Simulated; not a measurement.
# RbO3Cl, revPBE: a self-consistent calculation at fixed positions

Program: an electronic-structure code (development build), plane waves with its own PAW datasets. The cell is strained, with displaced atoms. It was generated, and needn't be a real material.

## Input

Lengths are in Å, energies in eV and positions fractional. Keys for the starting density, mixing and convergence are left out.

```yaml
crystal:
  lattice:
    - [2.967445, 1.723791, 2.768351]
    - [-2.971094, 1.693681, 2.791867]
    - [-0.0279, -3.516791, 2.844222]
  atoms:
    - { symbol: Rb, position: [0.99563, 0.989116, 0.980781] }
    - { symbol: O, position: [0.505769, 0.162525, 0.49928] }
    - { symbol: O, position: [0.558699, 0.541585, 0.14169] }
    - { symbol: O, position: [0.124859, 0.539125, 0.516996] }
    - { symbol: Cl, position: [0.468142, 0.466608, 0.480279] }
kpoints:
  mp_grid: { grid: [4, 4, 4], shift: [0.0, 0.5, 0.5] }
magnetization:
  spin_polarized: false
scf:
  occupations: { method: fermi_dirac }
  lower_state_search: "off"
hamiltonian:
  pseudopotentials: { kind: paw }
  xc: revpbe
basis:
  ecutwfc: 420
```

## Result

- Free energy: -6055.4834 eV per cell, -1211.0967 eV per atom (its zero depends on the PAW datasets)
- Energy extrapolated to zero smearing: -6055.4834 eV per cell
- Valence electrons: 34
- k-points at the start of the run: 32
- Spin: not polarised

Electrons near each atom are the smooth valence density's integral over a sphere (radii in Å: Rb 1.40, O 0.95, Cl 1.28). The spheres may overlap, only waves up to 11 Å⁻¹ are summed, and the values aren't ionic charges.

| Atom | Electrons |
|---|---|
| Rb 1 | 7.47 |
| O 2 | 6.21 |
| O 3 | 5.81 |
| O 4 | 5.86 |
| Cl 5 | 9.50 |

Long-wave Fourier components of the smooth valence density, as the integral over the cell of the density times exp(-iG·r), in electrons:

| h k l | d, Å | Re | Im |
|---|---|---|---|
| 0 0 1 | 4.485 | -5.86 | -3.43 |
| 1 0 0 | 4.376 | -5.01 | -2.34 |
| 0 1 0 | 4.375 | -6.11 | -2.29 |
| 0 1 1 | 3.294 | 7.97 | 8.64 |
| 1 0 1 | 3.262 | 8.20 | 9.70 |
| 1 1 0 | 3.236 | 6.84 | 7.04 |
| 1 0 -1 | 3.017 | 4.40 | 0.26 |
| 0 1 -1 | 2.991 | 5.75 | 0.63 |
| 1 -1 0 | 2.969 | 5.35 | -2.09 |
| 1 1 1 | 2.801 | 5.37 | -12.3 |
| 1 -1 -1 | 2.490 | 9.20 | 4.10 |
| 1 1 -1 | 2.478 | 8.82 | -6.19 |
| 1 -1 1 | 2.462 | 8.00 | -2.21 |
| 0 0 2 | 2.243 | 10.4 | -3.32 |

This state isn't known to be the ground state.
